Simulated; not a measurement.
# Fe2C2O6, RPBE: a self-consistent calculation at fixed positions

Program: an electronic-structure code (development build), plane waves with its own PAW datasets. The cell is strained, with displaced atoms. It was generated, and needn't be a real material.

## Input

Lengths are in Å, energies in eV and positions fractional. Keys for the starting density, mixing and convergence are left out.

```yaml
crystal:
  lattice:
    - [4.5268, -0.012759, 0.112016]
    - [-2.27445, 3.908383, -0.103703]
    - [-2.156462, 1.25266, 4.304253]
  atoms:
    - { symbol: Fe, position: [0.002207, 0.999219, 0.001096], spin: 4.0 }
    - { symbol: Fe, position: [0.507901, 0.49323, 0.517472], spin: 4.0 }
    - { symbol: C, position: [0.252164, 0.747104, 0.752469] }
    - { symbol: C, position: [0.768417, 0.262637, 0.254309] }
    - { symbol: O, position: [0.511422, 0.74284, 0.742085] }
    - { symbol: O, position: [0.2619, 0.032912, 0.759402] }
    - { symbol: O, position: [0.975462, 0.473598, 0.759693] }
    - { symbol: O, position: [0.469231, 0.24893, 0.246376] }
    - { symbol: O, position: [0.737724, 0.983673, 0.239846] }
    - { symbol: O, position: [0.037084, 0.533523, 0.24861] }
kpoints:
  mp_grid: { grid: [5, 5, 4], shift: [0.0, 0.5, 0.5] }
magnetization:
  spin_polarized: true
scf:
  occupations: { method: fermi_dirac }
hamiltonian:
  pseudopotentials: { kind: paw }
  xc: rpbe
basis:
  ecutwfc: 420
```

## Result

- Free energy: -12883.5133 eV per cell, -1288.3513 eV per atom (its zero depends on the PAW datasets)
- Energy extrapolated to zero smearing: -12883.5080 eV per cell
- Valence electrons: 76
- k-points at the start of the run: 50
- Spin: collinear
- Total spin moment of the cell: about 0.0 μB

Electrons near each atom are the smooth valence density's integral over a sphere (radii in Å: Fe 1.40, C 1.06, O 0.95). The spheres may overlap, only waves up to 11 Å⁻¹ are summed, and the values aren't ionic charges. The spin moments are the program's own, from other spheres that don't overlap.

| Atom | Electrons | Spin moment, μB |
|---|---|---|
| Fe 1 | 16.40 | 0.03 |
| Fe 2 | 16.49 | -0.03 |
| C 3 | 6.55 | 0.00 |
| C 4 | 6.47 | 0.00 |
| O 5 | 6.18 | 0.00 |
| O 6 | 6.07 | 0.00 |
| O 7 | 6.11 | 0.00 |
| O 8 | 6.01 | -0.01 |
| O 9 | 6.12 | 0.00 |
| O 10 | 6.13 | 0.00 |

Long-wave Fourier components of the smooth valence density, as its integral over the cell times exp(-iG·r), in electrons:

| h k l | d, Å | Re | Im |
|---|---|---|---|
| 0 0 1 | 4.371 | 0.91 | 1.35 |
| 1 0 0 | 3.774 | -0.58 | -0.55 |
| 0 1 0 | 3.764 | -0.37 | -0.79 |
| 1 -1 -1 | 3.700 | -0.40 | -0.87 |
| 1 -1 0 | 3.450 | 12.4 | -0.96 |
| 0 1 1 | 3.317 | 13.6 | -1.37 |
| 1 0 -1 | 3.310 | 13.6 | 0.83 |
| 1 0 1 | 2.550 | 29.5 | -2.13 |
| 0 1 -1 | 2.541 | 29.2 | 1.63 |
| 1 -1 -2 | 2.449 | 27.8 | 1.47 |
| 2 -1 -1 | 2.261 | 12.8 | -1.16 |
| 1 -2 -1 | 2.259 | 12.6 | -1.09 |
| 1 1 0 | 2.250 | 12.7 | 0.00 |
| 1 -1 1 | 2.238 | 0.07 | 1.56 |

This state isn't known to be the ground state.
